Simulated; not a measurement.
# CSeH2, r2SCAN: a self-consistent calculation at fixed positions

Program: an electronic-structure code (development build), plane waves with its own PAW datasets. The system is an isolated atom, molecule or cluster in a periodic box.

## Input

Lengths are in Å, energies in eV and positions fractional. Keys for the starting density, mixing and convergence are left out.

```yaml
crystal:
  lattice:
    - [12.073941, 0.0, 0.0]
    - [0.0, 11.911861, 0.0]
    - [0.0, 0.0, 12.150719]
  atoms:
    - { symbol: C, position: [0.528637794, 0.501636982, 0.486674035] }
    - { symbol: Se, position: [0.421189835, 0.460366792, 0.581471582] }
    - { symbol: H, position: [0.578810165, 0.573079213, 0.499959296] }
    - { symbol: H, position: [0.544669012, 0.426920787, 0.418528418] }
kpoints:
  mp_grid: { grid: [1, 1, 1], shift: [0.0, 0.0, 0.0] }
magnetization:
  spin_polarized: false
scf:
  occupations: { method: fermi_dirac }
  lower_state_search: "off"
hamiltonian:
  pseudopotentials: { kind: paw }
  xc: r2scan
basis:
  ecutwfc: 500
```

## Result

- Free energy: -5759.6190 eV per cell, -1439.9047 eV per atom (its zero depends on the PAW datasets)
- Energy extrapolated to zero smearing: -5759.6186 eV per cell
- Valence electrons: 22
- k-points at the start of the run: 1
- Spin: not polarised

Electrons near each atom are the smooth valence density's integral over a sphere (radii in Å: C 1.06, Se 1.40, H 0.66). The spheres may overlap, only waves up to 11 Å⁻¹ are summed, and the values aren't ionic charges.

| Atom | Electrons |
|---|---|
| C 1 | 4.04 |
| Se 2 | 15.15 |
| H 3 | 0.90 |
| H 4 | 0.71 |

Long-wave Fourier components of the smooth valence density, as its integral over the cell times exp(-iG·r), in electrons:

| h k l | d, Å | Re | Im |
|---|---|---|---|
| 0 0 1 | 12.151 | -19.2 | 6.90 |
| 1 0 0 | 12.074 | -19.3 | -6.09 |
| 0 1 0 | 11.912 | -20.6 | -3.81 |
| 1 0 1 | 8.565 | 20.5 | -0.82 |
| 1 0 -1 | 8.565 | 13.2 | 10.9 |
| 0 1 1 | 8.506 | 19.6 | -3.30 |
| 0 1 -1 | 8.506 | 16.4 | 9.72 |
| 1 1 0 | 8.480 | 16.2 | 9.00 |
| 1 -1 0 | 8.480 | 19.9 | 2.46 |
| 1 1 1 | 6.954 | -19.1 | -2.84 |
| 1 1 -1 | 6.954 | -9.39 | -12.2 |
| 1 -1 1 | 6.954 | -19.6 | 4.42 |
| 1 -1 -1 | 6.954 | -15.3 | -8.37 |
| 0 0 2 | 6.075 | 12.2 | -11.0 |

This state isn't known to be the ground state.
